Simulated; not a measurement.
# Ge2Os2Nd, PBE: a self-consistent calculation at fixed positions

Program: an electronic-structure code (development build), plane waves with its own PAW datasets. The cell is a known structure type with other elements put in, then strained and with its atoms displaced. It was generated, and needn't be a real material.

## Input

Lengths are in Å, energies in eV and positions fractional. Keys for the starting density, mixing and convergence are left out.

```yaml
crystal:
  lattice:
    - [-0.039949, 4.255867, -0.008012]
    - [4.358795, -0.039949, -0.002215]
    - [2.16205, 2.117464, -5.194635]
  atoms:
    - { symbol: Ge, position: [0.371393, 0.382003, 0.244479] }
    - { symbol: Ge, position: [0.622058, 0.622346, 0.766417] }
    - { symbol: Os, position: [0.734049, 0.228907, 0.50459] }
    - { symbol: Os, position: [0.252379, 0.776329, 0.489179] }
    - { symbol: Nd, position: [0.975963, 0.978402, 0.030712] }
kpoints:
  mp_grid: { grid: [5, 5, 4], shift: [0.5, 0.0, 0.0] }
magnetization:
  spin_polarized: true
scf:
  occupations: { method: fermi_dirac }
hamiltonian:
  pseudopotentials: { kind: paw }
  xc: pbe
basis:
  ecutwfc: 420
```

## Result

- Free energy: -38691.4759 eV per cell, -7738.2952 eV per atom (its zero depends on the PAW datasets)
- Energy extrapolated to zero smearing: -38691.3570 eV per cell
- Valence electrons: 74
- k-points at the start of the run: 51
- Spin: collinear
- Total spin moment of the cell: about 3.2 μB

Electrons near each atom are the smooth valence density's integral over a sphere (radii in Å: Ge 1.40, Os 1.40, Nd 1.40). The spheres may overlap, only waves up to 11 Å⁻¹ are summed, and the values aren't ionic charges. The spin moments are the program's own, from other spheres that don't overlap.

| Atom | Electrons | Spin moment, μB |
|---|---|---|
| Ge 1 | 13.46 | 0.00 |
| Ge 2 | 13.33 | 0.00 |
| Os 3 | 14.83 | -0.08 |
| Os 4 | 14.84 | -0.08 |
| Nd 5 | 11.52 | 3.27 |

Long-wave Fourier components of the smooth valence density, as its integral over the cell times exp(-iG·r), in electrons:

| h k l | d, Å | Re | Im |
|---|---|---|---|
| 0 0 1 | 5.189 | -14.3 | -2.61 |
| 0 1 1 | 4.020 | -9.79 | 0.27 |
| 0 1 0 | 4.017 | -3.98 | 1.37 |
| 1 0 1 | 3.942 | -7.78 | -0.13 |
| 1 0 0 | 3.932 | -8.29 | 0.94 |
| 1 -1 0 | 3.073 | 7.82 | -0.33 |
| 1 1 1 | 3.017 | 7.93 | -0.75 |
| 0 1 2 | 2.711 | 17.8 | -2.32 |
| 0 1 -1 | 2.708 | 13.7 | 2.20 |
| 1 0 2 | 2.689 | 17.0 | -1.78 |
| 1 0 -1 | 2.679 | 18.8 | 2.58 |
| 1 -1 1 | 2.647 | 22.7 | 0.27 |
| 1 -1 -1 | 2.642 | 21.7 | 1.79 |
| 1 1 2 | 2.612 | 22.6 | 0.38 |

This state isn't known to be the ground state. An open f shell has many self-consistent states, and a run often ends in a higher one.
